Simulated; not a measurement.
# CH3, RPBE: a self-consistent calculation at fixed positions

Program: an electronic-structure code (development build), plane waves with its own PAW datasets. The system is an isolated atom, molecule or cluster in a periodic box.

## Input

Lengths are in Å, energies in eV and positions fractional. Keys for the starting density, mixing and convergence are left out.

```yaml
crystal:
  lattice:
    - [11.747117, 0.0, 0.0]
    - [0.0, 10.333989, 0.0]
    - [0.0, 0.0, 11.736309]
  atoms:
    - { symbol: C, position: [0.499692093, 0.522714853, 0.483467262], spin: 1.0 }
    - { symbol: H, position: [0.575936554, 0.477285147, 0.447580935], spin: 0.0 }
    - { symbol: H, position: [0.495768699, 0.483855025, 0.5688195], spin: 0.0 }
    - { symbol: H, position: [0.424063446, 0.488762867, 0.4311805], spin: 0.0 }
kpoints:
  mp_grid: { grid: [1, 1, 1], shift: [0.0, 0.0, 0.0] }
magnetization:
  spin_polarized: true
scf:
  occupations: { method: cold, width: 0.0264 }
hamiltonian:
  pseudopotentials: { kind: paw }
  xc: rpbe
basis:
  ecutwfc: 420
```

## Result

- Free energy: -298.7973 eV per cell, -74.6993 eV per atom (its zero depends on the PAW datasets)
- Energy extrapolated to zero smearing: -298.7973 eV per cell
- Valence electrons: 7
- k-points at the start of the run: 1
- Spin: collinear
- Total spin moment of the cell: about 1.0 μB

Electrons near each atom are the smooth valence density's integral over a sphere (radii in Å: C 1.06, H 0.66). The spheres may overlap, only waves up to 11 Å⁻¹ are summed, and the values aren't ionic charges. The spin moments are the program's own, from other spheres that don't overlap.

| Atom | Electrons | Spin moment, μB |
|---|---|---|
| C 1 | 4.13 | 0.17 |
| H 2 | 0.87 | 0.00 |
| H 3 | 0.89 | 0.00 |
| H 4 | 0.82 | 0.00 |

Long-wave Fourier components of the smooth valence density, as its integral over the cell times exp(-iG·r), in electrons:

| h k l | d, Å | Re | Im |
|---|---|---|---|
| 1 0 0 | 11.747 | -6.56 | -0.03 |
| 0 0 1 | 11.736 | -6.53 | -0.71 |
| 0 1 0 | 10.334 | -6.62 | 0.31 |
| 1 0 1 | 8.303 | 6.09 | 0.64 |
| 1 0 -1 | 8.303 | 6.14 | -0.60 |
| 1 1 0 | 7.759 | 6.23 | -0.28 |
| 1 -1 0 | 7.759 | 6.18 | 0.34 |
| 0 1 1 | 7.756 | 6.21 | 0.37 |
| 0 1 -1 | 7.756 | 6.15 | -0.98 |
| 1 1 1 | 6.472 | -5.83 | -0.31 |
| 1 1 -1 | 6.472 | -5.81 | 0.88 |
| 1 -1 1 | 6.472 | -5.71 | -0.90 |
| 1 -1 -1 | 6.472 | -5.83 | 0.26 |
| 2 0 0 | 5.874 | 5.40 | 0.06 |

This state isn't known to be the ground state.
